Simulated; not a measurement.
# Zn2CaLa2, a composed functional: a self-consistent calculation at fixed positions

Program: an electronic-structure code (development build), plane waves with its own PAW datasets. The cell is a known structure type with other elements put in, at an estimated volume. It was generated, and needn't be a real material.

## Input

Lengths are in Å, energies in eV and positions fractional. Keys for the starting density, mixing and convergence are left out.

```yaml
crystal:
  lattice:
    - [4.564487, 0.0, 0.0]
    - [-2.282244, 3.952963, 0.0]
    - [0.0, 0.0, 7.671545]
  atoms:
    - { symbol: Zn, position: [0.3333, 0.6667, 0.6307] }
    - { symbol: Zn, position: [0.6667, 0.3333, 0.3693] }
    - { symbol: Ca, position: [0.0, 0.0, 0.0] }
    - { symbol: La, position: [0.3333, 0.6667, 0.2571] }
    - { symbol: La, position: [0.6667, 0.3333, 0.7429] }
kpoints:
  mp_grid: { grid: [3, 3, 1], shift: [0, 0, 0] }
magnetization:
  spin_polarized: false
scf:
  occupations: { method: fermi_dirac }
hamiltonian:
  pseudopotentials: { kind: paw }
  xc:
    exchange: hjs_pbesol
    correlation: pbesol
    exx: { coeff: 0.157, omega: 0.293 }
basis:
  ecutwfc: 420
```

## Result

The hybrid ran on the mesh above. Its free energy and density were then corrected to a 5×5×3 mesh, by adding the change that a PBEsol run showed between the two meshes.

- Free energy: -20729.1893 eV per cell, -4145.8379 eV per atom (its zero depends on the PAW datasets)
- Valence electrons: 56
- k-points at the start of the run: 4
- Spin: not polarised

Electrons near each atom are the smooth valence density's integral over a sphere (radii in Å: Zn 1.40, Ca 1.40, La 1.40). The spheres may overlap, only waves up to 11 Å⁻¹ are summed, and the values aren't ionic charges.

| Atom | Electrons |
|---|---|
| Zn 1 | 11.36 |
| Zn 2 | 11.36 |
| Ca 3 | 8.55 |
| La 4 | 8.34 |
| La 5 | 8.34 |

Long-wave Fourier components of the smooth valence density, as its integral over the cell times exp(-iG·r), in electrons:

| h k l | d, Å | Re | Im |
|---|---|---|---|
| 0 0 1 | 7.671 | -7.36 | 0.00 |
| 0 1 0 | 3.953 | -8.66 | 0.00 |
| 1 0 0 | 3.953 | -8.66 | 0.00 |
| 1 -1 0 | 3.953 | -8.67 | 0.00 |
| 0 0 2 | 3.836 | -5.89 | 0.00 |
| 0 1 1 | 3.514 | 9.64 | 0.00 |
| 0 1 -1 | 3.514 | 15.6 | 0.00 |
| 1 0 1 | 3.514 | 15.6 | 0.00 |
| 1 0 -1 | 3.514 | 9.64 | 0.00 |
| 1 -1 1 | 3.514 | 9.66 | 0.00 |
| 1 -1 -1 | 3.514 | 15.6 | 0.00 |
| 0 1 2 | 2.753 | 22.3 | 0.00 |
| 0 1 -2 | 2.753 | -4.13 | 0.00 |
| 1 0 2 | 2.753 | -4.13 | 0.00 |

This state isn't known to be the ground state.
